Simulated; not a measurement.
# Zn6Tm2, r2SCAN: a self-consistent calculation at fixed positions

Program: an electronic-structure code (development build), plane waves with its own PAW datasets. The cell is a known structure type with other elements put in, then strained and with its atoms displaced. It was generated, and needn't be a real material.

## Input

Lengths are in Å, energies in eV and positions fractional. Keys for the starting density, mixing and convergence are left out.

```yaml
crystal:
  lattice:
    - [3.015589, 4.676477, 0.010144]
    - [3.06326, -4.708369, -0.005272]
    - [-0.003289, -0.006962, -4.090641]
  atoms:
    - { symbol: Zn, position: [0.838541, 0.180269, 0.745958] }
    - { symbol: Zn, position: [0.173245, 0.81327, 0.257787] }
    - { symbol: Zn, position: [0.303459, 0.12353, 0.743742] }
    - { symbol: Zn, position: [0.691626, 0.855542, 0.263472] }
    - { symbol: Zn, position: [0.136819, 0.338069, 0.286212] }
    - { symbol: Zn, position: [0.868162, 0.675064, 0.763296] }
    - { symbol: Tm, position: [0.392395, 0.657878, 0.731213] }
    - { symbol: Tm, position: [0.649384, 0.369193, 0.22685] }
kpoints:
  mp_grid: { grid: [4, 4, 5], shift: [0.5, 0.5, 0.5] }
magnetization:
  spin_polarized: false
scf:
  occupations: { method: fermi_dirac }
  lower_state_search: standard
hamiltonian:
  pseudopotentials: { kind: paw }
  xc: r2scan
basis:
  ecutwfc: 500
```

## Result

- Free energy: -45797.3253 eV per cell, -5724.6657 eV per atom (its zero depends on the PAW datasets)
- Energy extrapolated to zero smearing: -45797.0398 eV per cell
- Valence electrons: 118
- k-points at the start of the run: 40
- Spin: not polarised

Electrons near each atom are the smooth valence density's integral over a sphere (radii in Å: Zn 1.40, Tm 1.40). The spheres may overlap, only waves up to 11 Å⁻¹ are summed, and the values aren't ionic charges.

| Atom | Electrons |
|---|---|
| Zn 1 | 11.57 |
| Zn 2 | 11.63 |
| Zn 3 | 11.57 |
| Zn 4 | 11.73 |
| Zn 5 | 11.65 |
| Zn 6 | 11.77 |
| Tm 7 | 21.34 |
| Tm 8 | 21.29 |

Long-wave Fourier components of the smooth valence density, as its integral over the cell times exp(-iG·r), in electrons:

| h k l | d, Å | Re | Im |
|---|---|---|---|
| 0 1 0 | 5.126 | -12.2 | 3.61 |
| 1 0 0 | 5.078 | -10.1 | 2.88 |
| 1 -1 0 | 4.692 | -1.33 | 0.64 |
| 0 0 1 | 4.091 | -2.84 | 0.33 |
| 0 1 1 | 3.198 | -12.3 | 2.31 |
| 0 1 -1 | 3.197 | 10.6 | -5.41 |
| 1 0 -1 | 3.191 | -12.1 | 6.96 |
| 1 0 1 | 3.181 | 10.9 | 3.02 |
| 1 -1 -1 | 3.088 | 13.4 | -8.85 |
| 1 -1 1 | 3.078 | -14.8 | -4.92 |
| 1 1 0 | 3.039 | 15.4 | -7.46 |
| 1 -2 0 | 2.793 | 10.0 | -0.66 |
| 2 -1 0 | 2.770 | 6.97 | -2.07 |
| 0 2 0 | 2.563 | -26.7 | 1.14 |

This state isn't known to be the ground state.
